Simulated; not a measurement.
# Ga4Cu2Fe4, r2SCAN +U: a self-consistent calculation at fixed positions

Program: an electronic-structure code (development build), plane waves with its own PAW datasets. The cell is a known structure type with other elements put in, at an estimated volume. It was generated, and needn't be a real material.

## Input

Lengths are in Å, energies in eV and positions fractional. Keys for the starting density, mixing and convergence are left out.

```yaml
crystal:
  lattice:
    - [5.063355, 0.0, 0.0]
    - [0.0, 4.038071, 0.0]
    - [0.0, 0.0, 6.893201]
  atoms:
    - { symbol: Ga, position: [0.25, 0.5, 0.803] }
    - { symbol: Ga, position: [0.75, 0.5, 0.197] }
    - { symbol: Cu, position: [0.0, 0.0, 0.0] }
    - { symbol: Cu, position: [0.5, 0.0, 0.0] }
    - { symbol: Fe, position: [0.25, 0.5, 0.154] }
    - { symbol: Fe, position: [0.75, 0.5, 0.846] }
    - { symbol: Fe, position: [0.0, 0.5, 0.5] }
    - { symbol: Fe, position: [0.5, 0.5, 0.5] }
    - { symbol: Ga, position: [0.25, 0.0, 0.374] }
    - { symbol: Ga, position: [0.75, 0.0, 0.626] }
kpoints:
  mp_grid: { grid: [4, 5, 3], shift: [0.5, 0.0, 0.5] }
magnetization:
  spin_polarized: false
scf:
  occupations: { method: fermi_dirac }
  lower_state_search: "off"
hamiltonian:
  pseudopotentials: { kind: paw }
  xc: r2scan
  hubbard:
    projectors: all-electron-ortho-atomic
    sites:
      - { species: Cu, l: d, u_eff: 3.53 }
      - { species: Fe, l: d, u_eff: 1.14 }
basis:
  ecutwfc: 500
```

## Result

- Free energy: -46358.9281 eV per cell, -4635.8928 eV per atom (its zero depends on the PAW datasets)
- Energy extrapolated to zero smearing: -46358.7272 eV per cell
- Valence electrons: 154
- k-points at the start of the run: 12
- Spin: not polarised

Electrons near each atom are the smooth valence density's integral over a sphere (radii in Å: Ga 1.40, Cu 1.40, Fe 1.40). The spheres may overlap, only waves up to 11 Å⁻¹ are summed, and the values aren't ionic charges.

| Atom | Electrons |
|---|---|
| Ga 1 | 12.25 |
| Ga 2 | 12.25 |
| Cu 3 | 18.65 |
| Cu 4 | 18.65 |
| Fe 5 | 15.86 |
| Fe 6 | 15.86 |
| Fe 7 | 15.95 |
| Fe 8 | 15.95 |
| Ga 9 | 12.14 |
| Ga 10 | 12.14 |

Eigenvalues of the Hubbard occupation matrices (for one spin):

- Cu 3 3d: 0.96 0.98 0.98 0.99 0.99
- Cu 4 3d: 0.96 0.98 0.98 0.99 0.99
- Fe 5 3d: 0.64 0.68 0.68 0.76 0.77
- Fe 6 3d: 0.64 0.68 0.68 0.76 0.77
- Fe 7 3d: 0.53 0.61 0.71 0.81 0.81
- Fe 8 3d: 0.53 0.61 0.71 0.81 0.81

Long-wave Fourier components of the smooth valence density, as its integral over the cell times exp(-iG·r), in electrons:

| h k l | d, Å | Re | Im |
|---|---|---|---|
| 0 0 1 | 6.893 | 14.0 | 0.00 |
| 1 0 1 | 4.081 | -16.9 | 0.00 |
| 1 0 -1 | 4.081 | 16.9 | 0.00 |
| 0 1 0 | 4.038 | -20.3 | 0.00 |
| 0 1 1 | 3.484 | 21.6 | 0.00 |
| 0 1 -1 | 3.484 | 21.6 | 0.00 |
| 0 0 2 | 3.447 | 31.3 | 0.00 |
| 1 1 1 | 2.870 | -11.0 | 0.00 |
| 1 1 -1 | 2.870 | 11.0 | 0.00 |
| 1 -1 1 | 2.870 | -11.0 | 0.00 |
| 1 -1 -1 | 2.870 | 11.0 | 0.00 |
| 1 0 2 | 2.849 | 7.65 | 0.00 |
| 1 0 -2 | 2.849 | -7.65 | 0.00 |
| 0 1 2 | 2.622 | 26.9 | 0.00 |

This state isn't known to be the ground state.
